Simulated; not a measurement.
# CoO3Ca2, PBEsol +U with spin-orbit coupling: a self-consistent calculation at fixed positions

Program: an electronic-structure code (development build), plane waves with its own PAW datasets. The cell is strained, with displaced atoms. It was generated, and needn't be a real material.

## Input

Lengths are in Å, energies in eV and positions fractional. Keys for the starting density, mixing and convergence are left out.

```yaml
crystal:
  lattice:
    - [2.33929, 2.319584, 0.029572]
    - [2.434635, -2.420696, 0.069287]
    - [1.296792, 0.061411, -10.9814]
  atoms:
    - { symbol: Co, position: [0.694699, 0.713839, 0.475615], spin: 3, spin_axis: [0.71006, 0.70408, 0.00898] }
    - { symbol: O, position: [0.187121, 0.11943, 0.500563] }
    - { symbol: O, position: [0.808936, 0.792199, 0.315211] }
    - { symbol: Ca, position: [0.311091, 0.273658, 0.269517] }
    - { symbol: Ca, position: [0.194137, 0.223668, 0.721085] }
    - { symbol: O, position: [0.754072, 0.761427, 0.650289] }
kpoints:
  mp_grid: { grid: [6, 5, 2], shift: [0.5, 0.5, 0.0] }
magnetization:
  noncollinear: true
  spin_orbit: true
scf:
  occupations: { method: fermi_dirac, width: 0.1338 }
hamiltonian:
  pseudopotentials: { kind: paw_fr }
  xc: pbesol
  hubbard:
    projectors: all-electron-ortho-atomic
    sites: [{ species: Co, l: d, u_eff: 2.58 }]
basis:
  ecutwfc: 420
```

## Result

- Free energy: -10364.0194 eV per cell, -1727.3366 eV per atom (its zero depends on the PAW datasets)
- Energy extrapolated to zero smearing: -10363.9572 eV per cell
- Valence electrons: 55
- k-points at the start of the run: 60
- Spin: spinor wavefunctions
- Total spin moment of the cell: about (0.5, -0.3, -2.7) μB

Electrons near each atom are the smooth valence density's integral over a sphere (radii in Å: Co 1.39, O 0.95, Ca 1.40). The spheres may overlap, only waves up to 11 Å⁻¹ are summed, and the values aren't ionic charges. The spin moments are the program's own, under a smooth weight round each atom that overlaps its neighbours', so an atom can show some of a neighbour's spin and they needn't add up to the total.

| Atom | Electrons | Spin moment (x, y, z), μB |
|---|---|---|
| Co 1 | 16.70 | 0.43, -0.22, -2.31 |
| O 2 | 5.49 | 0.04, -0.02, -0.19 |
| O 3 | 5.69 | 0.04, -0.02, -0.23 |
| Ca 4 | 8.52 | 0.00, 0.00, -0.01 |
| Ca 5 | 8.47 | 0.00, 0.00, -0.01 |
| O 6 | 5.57 | 0.02, -0.01, -0.10 |

Eigenvalues of the Hubbard occupation matrices (spin and orbital together):

- Co 1 3d: 0.09 0.14 0.26 0.89 0.94 0.99 0.99 0.99 0.99 1.00

Long-wave Fourier components of the smooth valence density, as its integral over the cell times exp(-iG·r), in electrons:

| h k l | d, Å | Re | Im |
|---|---|---|---|
| 0 0 1 | 11.005 | -31.0 | -3.20 |
| 0 0 2 | 5.502 | -0.70 | 2.37 |
| 0 0 3 | 3.668 | -1.52 | -2.21 |
| 0 1 0 | 3.428 | 2.33 | 6.95 |
| 0 1 1 | 3.329 | 0.86 | -10.6 |
| 1 0 0 | 3.284 | -0.93 | 5.78 |
| 0 1 -1 | 3.220 | -3.56 | -13.2 |
| 1 0 1 | 3.217 | 3.76 | -6.93 |
| 1 0 -1 | 3.082 | -0.39 | -13.4 |
| 0 1 2 | 2.990 | -3.53 | 13.7 |
| 1 0 2 | 2.922 | -6.09 | 11.0 |
| 0 1 -2 | 2.836 | 2.73 | 14.9 |
| 0 0 4 | 2.751 | 19.0 | 6.19 |
| 1 0 -2 | 2.728 | -0.28 | 13.2 |

This state isn't known to be the ground state.
